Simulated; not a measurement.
# Pd4Sb4Ga, PBE: a self-consistent calculation at fixed positions

Program: an electronic-structure code (development build), plane waves with its own PAW datasets. The cell is a crystal's, with a point defect. It was generated, and needn't be a real material.

## Input

Lengths are in Å, energies in eV and positions fractional. Keys for the starting density, mixing and convergence are left out.

```yaml
crystal:
  lattice:
    - [6.308473, 3.834325, 0.099831]
    - [-2.03376, 3.714702, 0.06349]
    - [0.02492, 0.114936, 5.860241]
  atoms:
    - { symbol: Pd, position: [0.009029, 0.990184, 0.015992] }
    - { symbol: Pd, position: [0.48902, 0.532126, 0.004317] }
    - { symbol: Pd, position: [0.01242, 0.029317, 0.501759] }
    - { symbol: Pd, position: [0.510557, 0.501737, 0.478423] }
    - { symbol: Sb, position: [0.171938, 0.494942, 0.265092] }
    - { symbol: Sb, position: [0.666059, 0.963885, 0.247949] }
    - { symbol: Sb, position: [0.332813, 0.048881, 0.752329] }
    - { symbol: Sb, position: [0.819257, 0.485064, 0.736427] }
    - { symbol: Ga, position: [0.837758, 0.440229, 0.298438] }
kpoints:
  mp_grid: { grid: [3, 4, 3], shift: [0.0, 0.0, 0.5] }
magnetization:
  spin_polarized: false
scf:
  occupations: { method: fermi_dirac }
  lower_state_search: "off"
hamiltonian:
  pseudopotentials: { kind: paw }
  xc: pbe
basis:
  ecutwfc: 420
```

## Result

- Free energy: -57613.0705 eV per cell, -6401.4523 eV per atom (its zero depends on the PAW datasets)
- Energy extrapolated to zero smearing: -57613.0099 eV per cell
- Valence electrons: 145
- k-points at the start of the run: 19
- Spin: not polarised

Electrons near each atom are the smooth valence density's integral over a sphere (radii in Å: Pd 1.40, Sb 1.40, Ga 1.40). The spheres may overlap, only waves up to 11 Å⁻¹ are summed, and the values aren't ionic charges.

| Atom | Electrons |
|---|---|
| Pd 1 | 17.27 |
| Pd 2 | 17.31 |
| Pd 3 | 17.45 |
| Pd 4 | 17.41 |
| Sb 5 | 13.19 |
| Sb 6 | 13.31 |
| Sb 7 | 13.00 |
| Sb 8 | 13.11 |
| Ga 9 | 12.66 |

Long-wave Fourier components of the smooth valence density, as its integral over the cell times exp(-iG·r), in electrons:

| h k l | d, Å | Re | Im |
|---|---|---|---|
| 1 0 0 | 7.373 | 4.85 | 8.23 |
| 0 0 1 | 5.857 | -5.32 | -15.0 |
| 1 0 1 | 4.645 | 5.30 | -9.27 |
| 1 0 -1 | 4.529 | -11.2 | 0.44 |
| 0 1 0 | 4.229 | -10.5 | -4.82 |
| 1 1 0 | 3.741 | 28.2 | -16.4 |
| 2 0 0 | 3.687 | 25.9 | 4.63 |
| 1 -1 0 | 3.600 | 29.4 | -3.16 |
| 0 1 1 | 3.477 | 7.62 | 16.2 |
| 0 1 -1 | 3.383 | 2.45 | -2.55 |
| 1 1 1 | 3.210 | 22.3 | 4.87 |
| 2 0 1 | 3.157 | -20.7 | 1.50 |
| 1 1 -1 | 3.099 | -18.9 | 5.68 |
| 2 0 -1 | 3.084 | 24.7 | 1.29 |

This state isn't known to be the ground state.
